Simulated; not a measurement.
# K2MnSe2O6, r2SCAN: a self-consistent calculation at fixed positions

Program: an electronic-structure code (development build), plane waves with its own PAW datasets. The cell is a slab in vacuum. It was generated, and needn't be a real material.

## Input

Lengths are in Å, energies in eV and positions fractional. Keys for the starting density, mixing and convergence are left out.

```yaml
crystal:
  lattice:
    - [5.697004, 0.0, 0.0]
    - [2.861923, -6.468883, 0.0]
    - [0.0, 0.0, 20.63014186]
  atoms:
    - { symbol: K, position: [0.482093, 0.538953, 0.54886875] }
    - { symbol: K, position: [0.92689, 0.614234, 0.46464123] }
    - { symbol: Mn, position: [0.224844, 0.084484, 0.50563683] }
    - { symbol: Se, position: [0.680707, 0.136887, 0.4120185] }
    - { symbol: Se, position: [0.759025, 0.038702, 0.58798151] }
    - { symbol: O, position: [0.369686, 0.262164, 0.43656175] }
    - { symbol: O, position: [0.834253, 0.294991, 0.44235773] }
    - { symbol: O, position: [0.051154, 0.390173, 0.56540737] }
    - { symbol: O, position: [0.047713, 0.917056, 0.56250185] }
    - { symbol: O, position: [0.357395, 0.81479, 0.44388294] }
    - { symbol: O, position: [0.553358, 0.92759, 0.56610925] }
kpoints:
  mp_grid: { grid: [4, 3, 1], shift: [0.0, 0.5, 0.0] }
magnetization:
  spin_polarized: false
scf:
  occupations: { method: fermi_dirac, width: 0.0122 }
  lower_state_search: "off"
hamiltonian:
  pseudopotentials: { kind: paw }
  xc: r2scan
efield:
  axis: 3
  dipole_correction: true
basis:
  ecutwfc: 500
```

## Result

- Free energy: -21346.6625 eV per cell, -1940.6057 eV per atom (its zero depends on the PAW datasets)
- Energy extrapolated to zero smearing: -21346.6587 eV per cell
- Valence electrons: 101
- k-points at the start of the run: 7
- Spin: not polarised

Electrons near each atom are the smooth valence density's integral over a sphere (radii in Å: K 1.40, Mn 1.40, Se 1.40, O 0.95). The spheres may overlap, only waves up to 11 Å⁻¹ are summed, and the values aren't ionic charges.

| Atom | Electrons |
|---|---|
| K 1 | 7.82 |
| K 2 | 7.86 |
| Mn 3 | 13.90 |
| Se 4 | 15.76 |
| Se 5 | 16.38 |
| O 6 | 5.68 |
| O 7 | 5.59 |
| O 8 | 5.38 |
| O 9 | 5.82 |
| O 10 | 5.38 |
| O 11 | 5.69 |

Long-wave Fourier components of the smooth valence density, as its integral over the cell times exp(-iG·r), in electrons:

| h k l | d, Å | Re | Im |
|---|---|---|---|
| 0 0 1 | 20.630 | -92.0 | 1.82 |
| 0 0 2 | 10.315 | 67.7 | -3.12 |
| 0 0 3 | 6.877 | -35.4 | 3.55 |
| 0 1 0 | 6.469 | 27.5 | -18.5 |
| 0 1 1 | 6.173 | -29.9 | 20.0 |
| 0 1 -1 | 6.173 | -18.0 | 12.2 |
| 0 1 2 | 5.480 | 24.6 | -16.6 |
| 0 1 -2 | 5.480 | 4.45 | -3.01 |
| 1 1 0 | 5.218 | 2.40 | 7.77 |
| 1 0 0 | 5.210 | -2.69 | 10.2 |
| 0 0 4 | 5.157 | 3.76 | -3.03 |
| 1 1 1 | 5.059 | -1.38 | -4.92 |
| 1 1 -1 | 5.059 | -1.01 | -3.81 |
| 1 0 1 | 5.051 | 1.75 | -2.95 |

This state isn't known to be the ground state.
